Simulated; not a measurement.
# FeTl8Lu4, PBE: a self-consistent calculation at fixed positions

Program: an electronic-structure code (development build), plane waves with its own PAW datasets. The cell is a crystal's, with a point defect. It was generated, and needn't be a real material.

## Input

Lengths are in Å, energies in eV and positions fractional. Keys for the starting density, mixing and convergence are left out.

```yaml
crystal:
  lattice:
    - [0.086392, 5.961077, 5.875612]
    - [5.911734, 0.126676, 5.835328]
    - [6.056874, 6.065934, -0.018465]
  atoms:
    - { symbol: Fe, position: [0.245519, 0.295158, 0.242229] }
    - { symbol: Tl, position: [0.389542, 0.361165, 0.383678] }
    - { symbol: Tl, position: [0.387091, 0.887138, 0.845397] }
    - { symbol: Tl, position: [0.382574, 0.373968, 0.869033] }
    - { symbol: Tl, position: [0.868318, 0.352216, 0.873289] }
    - { symbol: Tl, position: [0.874321, 0.342925, 0.424196] }
    - { symbol: Tl, position: [0.861719, 0.875861, 0.868226] }
    - { symbol: Tl, position: [0.375103, 0.847645, 0.360162] }
    - { symbol: Tl, position: [0.856913, 0.869905, 0.389588] }
    - { symbol: Lu, position: [0.659311, 0.610749, 0.647941] }
    - { symbol: Lu, position: [0.124212, 0.63022, 0.629474] }
    - { symbol: Lu, position: [0.627351, 0.589908, 0.14532] }
    - { symbol: Lu, position: [0.641633, 0.095705, 0.60792] }
kpoints:
  mp_grid: { grid: [3, 3, 3], shift: [0.5, 0.5, 0.5] }
magnetization:
  spin_polarized: false
scf:
  occupations: { method: fermi_dirac }
  lower_state_search: "off"
hamiltonian:
  pseudopotentials: { kind: paw }
  xc: pbe
basis:
  ecutwfc: 420
```

## Result

- Free energy: -154953.6873 eV per cell, -11919.5144 eV per atom (its zero depends on the PAW datasets)
- Energy extrapolated to zero smearing: -154953.4475 eV per cell
- Valence electrons: 220
- k-points at the start of the run: 14
- Spin: not polarised

Electrons near each atom are the smooth valence density's integral over a sphere (radii in Å: Fe 1.40, Tl 1.40, Lu 1.40). The spheres may overlap, only waves up to 11 Å⁻¹ are summed, and the values aren't ionic charges.

| Atom | Electrons |
|---|---|
| Fe 1 | 15.39 |
| Tl 2 | 11.52 |
| Tl 3 | 11.35 |
| Tl 4 | 11.37 |
| Tl 5 | 11.38 |
| Tl 6 | 11.42 |
| Tl 7 | 11.33 |
| Tl 8 | 11.36 |
| Tl 9 | 11.44 |
| Lu 10 | 23.04 |
| Lu 11 | 22.90 |
| Lu 12 | 22.88 |
| Lu 13 | 23.08 |

Long-wave Fourier components of the smooth valence density, as its integral over the cell times exp(-iG·r), in electrons:

| h k l | d, Å | Re | Im |
|---|---|---|---|
| 0 0 1 | 6.935 | -37.3 | 21.6 |
| 1 1 1 | 6.906 | -22.0 | -26.2 |
| 1 0 0 | 6.776 | -29.6 | 25.9 |
| 0 1 0 | 6.714 | -34.9 | 13.8 |
| 1 0 1 | 5.947 | -22.0 | 0.29 |
| 0 1 1 | 5.938 | -21.6 | 2.84 |
| 1 1 0 | 5.864 | -11.0 | 4.83 |
| 1 1 2 | 4.286 | 12.5 | 14.3 |
| 1 0 -1 | 4.194 | 14.0 | -11.0 |
| 2 1 1 | 4.184 | 15.0 | 17.5 |
| 0 1 -1 | 4.167 | 11.9 | -7.93 |
| 1 2 1 | 4.152 | 13.7 | -12.7 |
| 1 -1 0 | 4.122 | 12.1 | 2.02 |
| 0 1 2 | 3.624 | 34.9 | 25.5 |

This state isn't known to be the ground state.
